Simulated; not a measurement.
# Be4NbAu, revPBE: a self-consistent calculation at fixed positions

Program: an electronic-structure code (development build), plane waves with its own PAW datasets. The cell is a crystal's, with a point defect. It was generated, and needn't be a real material.

## Input

Lengths are in Å, energies in eV and positions fractional. Keys for the starting density, mixing and convergence are left out.

```yaml
crystal:
  lattice:
    - [-0.059762, 3.104209, 3.123345]
    - [3.129731, 0.012421, 3.051161]
    - [3.123573, 3.025867, 0.01858]
  atoms:
    - { symbol: Be, position: [0.64132, 0.629575, 0.607723] }
    - { symbol: Be, position: [0.141433, 0.597961, 0.629223] }
    - { symbol: Be, position: [0.607537, 0.601808, 0.161849] }
    - { symbol: Nb, position: [0.593668, 0.147494, 0.622304] }
    - { symbol: Au, position: [0.002578, 0.013649, 0.964594] }
    - { symbol: Be, position: [0.276654, 0.284834, 0.192875] }
kpoints:
  mp_grid: { grid: [5, 5, 5], shift: [0.0, 0.0, 0.5] }
magnetization:
  spin_polarized: false
scf:
  occupations: { method: fermi_dirac }
  lower_state_search: "off"
hamiltonian:
  pseudopotentials: { kind: paw }
  xc: revpbe
basis:
  ecutwfc: 420
```

## Result

- Free energy: -18084.6668 eV per cell, -3014.1111 eV per atom (its zero depends on the PAW datasets)
- Energy extrapolated to zero smearing: -18084.6225 eV per cell
- Valence electrons: 40
- k-points at the start of the run: 63
- Spin: not polarised

Electrons near each atom are the smooth valence density's integral over a sphere (radii in Å: Be 1.31, Nb 1.40, Au 1.40). The spheres may overlap, only waves up to 11 Å⁻¹ are summed, and the values aren't ionic charges.

| Atom | Electrons |
|---|---|
| Be 1 | 2.80 |
| Be 2 | 2.93 |
| Be 3 | 3.05 |
| Nb 4 | 12.57 |
| Au 5 | 18.31 |
| Be 6 | 2.11 |

Long-wave Fourier components of the smooth valence density, as its integral over the cell times exp(-iG·r), in electrons:

| h k l | d, Å | Re | Im |
|---|---|---|---|
| 1 0 0 | 3.657 | 5.52 | 4.16 |
| 1 1 1 | 3.566 | 7.19 | -4.53 |
| 0 1 0 | 3.544 | 15.7 | -6.78 |
| 0 0 1 | 3.535 | 6.41 | 8.31 |
| 0 1 1 | 3.156 | 12.6 | 8.13 |
| 1 1 0 | 3.077 | 11.0 | 5.55 |
| 1 0 1 | 3.057 | 12.7 | -3.95 |
| 1 0 -1 | 2.222 | 12.6 | -1.37 |
| 1 -1 0 | 2.219 | 4.55 | -0.85 |
| 2 1 1 | 2.201 | 12.5 | 2.09 |
| 1 2 1 | 2.185 | 4.16 | 0.62 |
| 1 1 2 | 2.173 | 11.9 | 3.17 |
| 0 1 -1 | 2.138 | 3.68 | -1.91 |
| 1 -1 -1 | 1.918 | 7.97 | 2.07 |

This state isn't known to be the ground state.
